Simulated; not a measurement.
# Au2B2N2, r2SCAN: a self-consistent calculation at fixed positions

Program: an electronic-structure code (development build), plane waves with its own PAW datasets. The cell is a known structure type with other elements put in, at an estimated volume. It was generated, and needn't be a real material.

## Input

Lengths are in Å, energies in eV and positions fractional. Keys for the starting density, mixing and convergence are left out.

```yaml
crystal:
  lattice:
    - [3.417367, 0.0, 0.0]
    - [1.708683, -5.636973, 0.0]
    - [0.0, 0.0, -3.169817]
  atoms:
    - { symbol: Au, position: [0.1386, 0.7228, 0.75] }
    - { symbol: Au, position: [0.8614, 0.2772, 0.25] }
    - { symbol: B, position: [0.4624, 0.0752, 0.75] }
    - { symbol: B, position: [0.5376, 0.9248, 0.25] }
    - { symbol: "N", position: [0.3357, 0.3286, 0.75] }
    - { symbol: "N", position: [0.6643, 0.6714, 0.25] }
kpoints:
  mp_grid: { grid: [6, 3, 6], shift: [0.0, 0.0, 0.5] }
magnetization:
  spin_polarized: false
scf:
  occupations: { method: cold, width: 0.0107 }
  lower_state_search: "off"
hamiltonian:
  pseudopotentials: { kind: paw }
  xc: r2scan
basis:
  ecutwfc: 500
```

## Result

- Free energy: -27402.9527 eV per cell, -4567.1588 eV per atom (its zero depends on the PAW datasets)
- Energy extrapolated to zero smearing: -27402.9527 eV per cell
- Valence electrons: 54
- k-points at the start of the run: 30
- Spin: not polarised

Electrons near each atom are the smooth valence density's integral over a sphere (radii in Å: Au 1.40, B 1.15, N 1.02). The spheres may overlap, only waves up to 11 Å⁻¹ are summed, and the values aren't ionic charges.

| Atom | Electrons |
|---|---|
| Au 1 | 17.93 |
| Au 2 | 17.93 |
| B 3 | 3.64 |
| B 4 | 3.64 |
| N 5 | 5.02 |
| N 6 | 5.02 |

Long-wave Fourier components of the smooth valence density, as its integral over the cell times exp(-iG·r), in electrons:

| h k l | d, Å | Re | Im |
|---|---|---|---|
| 0 1 0 | 5.637 | -5.59 | 0.00 |
| 1 0 0 | 3.270 | 9.48 | 0.00 |
| 1 1 0 | 3.270 | 9.48 | 0.00 |
| 0 2 0 | 2.818 | -22.9 | 0.00 |
| 0 1 1 | 2.763 | -14.9 | 0.00 |
| 0 1 -1 | 2.763 | 14.9 | 0.00 |
| 1 2 0 | 2.528 | -12.9 | 0.00 |
| 1 -1 0 | 2.528 | -12.9 | 0.00 |
| 1 0 1 | 2.276 | 18.0 | 0.00 |
| 1 0 -1 | 2.276 | -18.0 | 0.00 |
| 1 1 1 | 2.276 | -18.0 | 0.00 |
| 1 1 -1 | 2.276 | 18.0 | 0.00 |
| 0 2 1 | 2.106 | 2.31 | 0.00 |
| 0 2 -1 | 2.106 | -2.31 | 0.00 |

This state isn't known to be the ground state.
